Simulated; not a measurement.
# Cd6Cl6P2, a composed functional: a self-consistent calculation at fixed positions

Program: an electronic-structure code (development build), plane waves with its own PAW datasets. The cell is a crystal's, with a point defect. It was generated, and needn't be a real material.

## Input

Lengths are in Å, energies in eV and positions fractional. Keys for the starting density, mixing and convergence are left out.

```yaml
crystal:
  lattice:
    - [3.955862, 6.736331, 0.014814]
    - [-3.830432, 6.663914, -0.056815]
    - [0.066938, -0.022661, 7.280609]
  atoms:
    - { symbol: Cd, position: [0.997654, 0.984628, 0.496045] }
    - { symbol: Cd, position: [0.50588, 0.512231, 0.997346] }
    - { symbol: Cd, position: [0.999419, 0.506964, 0.004616] }
    - { symbol: Cd, position: [0.52009, 0.991678, 0.990412] }
    - { symbol: Cd, position: [0.343444, 0.336222, 0.502402] }
    - { symbol: Cl, position: [0.660632, 0.677165, 0.50612] }
    - { symbol: P, position: [0.322753, 0.329384, 0.82494] }
    - { symbol: P, position: [0.675096, 0.664895, 0.159031] }
    - { symbol: Cl, position: [0.176706, 0.157324, 0.32637] }
    - { symbol: Cl, position: [0.668592, 0.166587, 0.31421] }
    - { symbol: Cl, position: [0.167886, 0.648727, 0.335963] }
    - { symbol: Cl, position: [0.829003, 0.838077, 0.660216] }
    - { symbol: Cl, position: [0.335104, 0.822361, 0.652726] }
    - { symbol: Cd, position: [0.845263, 0.346831, 0.671234] }
kpoints:
  mp_grid: { grid: [3, 3, 3], shift: [0.0, 0.5, 0.5] }
magnetization:
  spin_polarized: false
scf:
  occupations: { method: gaussian, width: 0.1326 }
  lower_state_search: "off"
hamiltonian:
  pseudopotentials: { kind: paw }
  xc:
    exchange: { pbe: { weight: 1.0, kappa: 0.806, mu: 0.2287 } }
    correlation: lyp
basis:
  ecutwfc: 420
```

## Result

- Free energy: -57569.7455 eV per cell, -4112.1247 eV per atom (its zero depends on the PAW datasets)
- Energy extrapolated to zero smearing: -57569.7302 eV per cell
- Valence electrons: 172
- k-points at the start of the run: 14
- Spin: not polarised

Electrons near each atom are the smooth valence density's integral over a sphere (radii in Å: Cd 1.40, Cl 1.28, P 1.39). The spheres may overlap, only waves up to 11 Å⁻¹ are summed, and the values aren't ionic charges.

| Atom | Electrons |
|---|---|
| Cd 1 | 18.75 |
| Cd 2 | 18.65 |
| Cd 3 | 18.70 |
| Cd 4 | 18.64 |
| Cd 5 | 18.78 |
| Cl 6 | 6.20 |
| P 7 | 4.49 |
| P 8 | 4.39 |
| Cl 9 | 6.19 |
| Cl 10 | 6.21 |
| Cl 11 | 6.27 |
| Cl 12 | 6.25 |
| Cl 13 | 6.21 |
| Cd 14 | 18.67 |

Long-wave Fourier components of the smooth valence density, as the integral over the cell of the density times exp(-iG·r), in electrons:

| h k l | d, Å | Re | Im |
|---|---|---|---|
| 0 0 1 | 7.280 | -7.85 | 11.3 |
| 1 0 0 | 6.786 | -4.02 | 2.88 |
| 1 1 0 | 6.699 | -6.34 | 1.92 |
| 0 1 0 | 6.677 | -17.7 | -15.0 |
| 1 0 1 | 4.996 | -40.0 | 12.5 |
| 0 1 -1 | 4.968 | -28.3 | 19.9 |
| 1 1 -1 | 4.946 | -42.5 | -9.84 |
| 1 0 -1 | 4.932 | -17.5 | 4.79 |
| 1 1 1 | 4.914 | -16.7 | -5.05 |
| 0 1 1 | 4.874 | -18.5 | 8.19 |
| 2 1 0 | 3.905 | 26.0 | -3.32 |
| 1 -1 0 | 3.892 | 5.39 | 1.59 |
| 1 2 0 | 3.843 | 5.43 | 6.58 |
| 0 0 2 | 3.640 | 57.2 | -8.80 |

This state isn't known to be the ground state.
